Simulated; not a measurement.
# O6CsCAs4, r2SCAN: a self-consistent calculation at fixed positions

Program: an electronic-structure code (development build), plane waves with its own PAW datasets. The cell is a known structure type with other elements put in, at an estimated volume. It was generated, and needn't be a real material.

## Input

Lengths are in Å, energies in eV and positions fractional. Keys for the starting density, mixing and convergence are left out.

```yaml
crystal:
  lattice:
    - [5.123032, 0.0, 0.0]
    - [-2.561516, 4.436681, 0.0]
    - [0.0, 0.0, 8.661943]
  atoms:
    - { symbol: O, position: [0.5, 0.0, 0.3136] }
    - { symbol: O, position: [0.5, 0.5, 0.3136] }
    - { symbol: O, position: [0.0, 0.5, 0.3136] }
    - { symbol: O, position: [0.0, 0.5, 0.6864] }
    - { symbol: O, position: [0.5, 0.5, 0.6864] }
    - { symbol: O, position: [0.5, 0.0, 0.6864] }
    - { symbol: Cs, position: [0.0, 0.0, 0.5] }
    - { symbol: C, position: [0.0, 0.0, 0.0] }
    - { symbol: As, position: [0.3333, 0.6667, 0.20533] }
    - { symbol: As, position: [0.6666, 0.3333, 0.20533] }
    - { symbol: As, position: [0.3333, 0.6667, 0.79467] }
    - { symbol: As, position: [0.6667, 0.3334, 0.79467] }
kpoints:
  mp_grid: { grid: [4, 4, 2], shift: [0.0, 0.0, 0.0] }
magnetization:
  spin_polarized: false
scf:
  occupations: { method: fermi_dirac }
  lower_state_search: "off"
hamiltonian:
  pseudopotentials: { kind: paw }
  xc: r2scan
basis:
  ecutwfc: 500
```

## Result

- Free energy: -28798.4299 eV per cell, -2399.8692 eV per atom (its zero depends on the PAW datasets)
- Energy extrapolated to zero smearing: -28798.3215 eV per cell
- Valence electrons: 109
- k-points at the start of the run: 14
- Spin: not polarised

Electrons near each atom are the smooth valence density's integral over a sphere (radii in Å: O 0.95, Cs 1.40, C 1.06, As 1.40). The spheres may overlap, only waves up to 11 Å⁻¹ are summed, and the values aren't ionic charges.

| Atom | Electrons |
|---|---|
| O 1 | 5.91 |
| O 2 | 5.91 |
| O 3 | 5.91 |
| O 4 | 5.91 |
| O 5 | 5.91 |
| O 6 | 5.91 |
| Cs 7 | 6.74 |
| C 8 | 3.01 |
| As 9 | 15.50 |
| As 10 | 15.50 |
| As 11 | 15.50 |
| As 12 | 15.50 |

Long-wave Fourier components of the smooth valence density, as its integral over the cell times exp(-iG·r), in electrons:

| h k l | d, Å | Re | Im |
|---|---|---|---|
| 0 0 1 | 8.662 | -1.94 | 0.00 |
| 0 1 0 | 4.437 | -26.2 | 0.00 |
| 1 0 0 | 4.437 | -26.2 | 0.00 |
| 1 -1 0 | 4.437 | -26.2 | -0.01 |
| 0 0 2 | 4.331 | -53.4 | 0.00 |
| 0 1 1 | 3.949 | -4.33 | 0.00 |
| 0 1 -1 | 3.949 | -4.32 | 0.01 |
| 1 0 1 | 3.949 | -4.33 | 0.00 |
| 1 0 -1 | 3.949 | -4.32 | -0.01 |
| 1 -1 1 | 3.949 | -4.33 | 0.00 |
| 1 -1 -1 | 3.949 | -4.33 | 0.00 |
| 0 1 2 | 3.099 | 28.7 | -0.01 |
| 0 1 -2 | 3.099 | 28.7 | 0.00 |
| 1 0 2 | 3.099 | 28.7 | 0.01 |

This state isn't known to be the ground state.
